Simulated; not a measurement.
# As2Ge2CrS2Li, a composed functional: a self-consistent calculation at fixed positions

Program: an electronic-structure code (development build), plane waves with its own PAW datasets. The cell is a stack of two films. It was generated, and needn't be a real material.

## Input

Lengths are in Å, energies in eV and positions fractional. Keys for the starting density, mixing and convergence are left out.

```yaml
crystal:
  lattice:
    - [3.630232, 0.003286, 0.000654]
    - [1.717495, 3.082966, -0.00072]
    - [0.002258, -0.004188, 12.507938]
  atoms:
    - { symbol: As, position: [0.990981, 0.919236, 0.192679] }
    - { symbol: As, position: [0.557243, 0.58449, 0.4662] }
    - { symbol: Ge, position: [0.557097, 0.593045, 0.087466] }
    - { symbol: Ge, position: [0.14693, 0.302908, 0.355566] }
    - { symbol: Cr, position: [0.6759, 0.645182, 0.718975] }
    - { symbol: S, position: [0.956971, 0.021782, 0.813267] }
    - { symbol: S, position: [0.300926, 0.329678, 0.620201] }
    - { symbol: Li, position: [0.620215, 0.660141, 0.921924] }
kpoints:
  mp_grid: { grid: [6, 6, 2], shift: [0.0, 0.5, 0.5] }
magnetization:
  spin_polarized: false
scf:
  occupations: { method: fermi_dirac }
  lower_state_search: "off"
hamiltonian:
  pseudopotentials: { kind: paw }
  xc: { exchange: { slater: 0.22, b88: 0.78 }, correlation: lyp }
basis:
  ecutwfc: 420
```

## Result

- Free energy: -23590.6945 eV per cell, -2948.8368 eV per atom (its zero depends on the PAW datasets)
- Energy extrapolated to zero smearing: -23590.5763 eV per cell
- Valence electrons: 87
- k-points at the start of the run: 36
- Spin: not polarised

Electrons near each atom are the smooth valence density's integral over a sphere (radii in Å: As 1.40, Ge 1.40, Cr 1.40, S 1.32, Li 1.40). The spheres may overlap, only waves up to 11 Å⁻¹ are summed, and the values aren't ionic charges.

| Atom | Electrons |
|---|---|
| As 1 | 14.31 |
| As 2 | 14.18 |
| Ge 3 | 13.18 |
| Ge 4 | 13.04 |
| Cr 5 | 13.62 |
| S 6 | 5.50 |
| S 7 | 5.43 |
| Li 8 | 3.25 |

Long-wave Fourier components of the smooth valence density, as its integral over the cell times exp(-iG·r), in electrons:

| h k l | d, Å | Re | Im |
|---|---|---|---|
| 0 0 1 | 12.508 | -7.93 | -10.7 |
| 0 0 2 | 6.254 | -8.55 | -6.37 |
| 0 0 3 | 4.169 | -5.48 | -22.9 |
| 1 0 0 | 3.170 | -6.52 | 7.96 |
| 0 0 4 | 3.127 | -3.11 | 10.7 |
| 1 1 0 | 3.086 | 7.99 | -21.7 |
| 0 1 0 | 3.081 | -16.7 | 12.7 |
| 1 0 1 | 3.073 | -8.22 | -4.18 |
| 1 0 -1 | 3.072 | 13.6 | 16.6 |
| 1 1 -1 | 2.996 | 5.73 | 11.4 |
| 1 1 1 | 2.996 | 14.7 | -4.59 |
| 0 1 -1 | 2.992 | 13.6 | 12.7 |
| 0 1 1 | 2.991 | 3.91 | 4.18 |
| 1 0 2 | 2.828 | -11.1 | 4.58 |

This state isn't known to be the ground state.
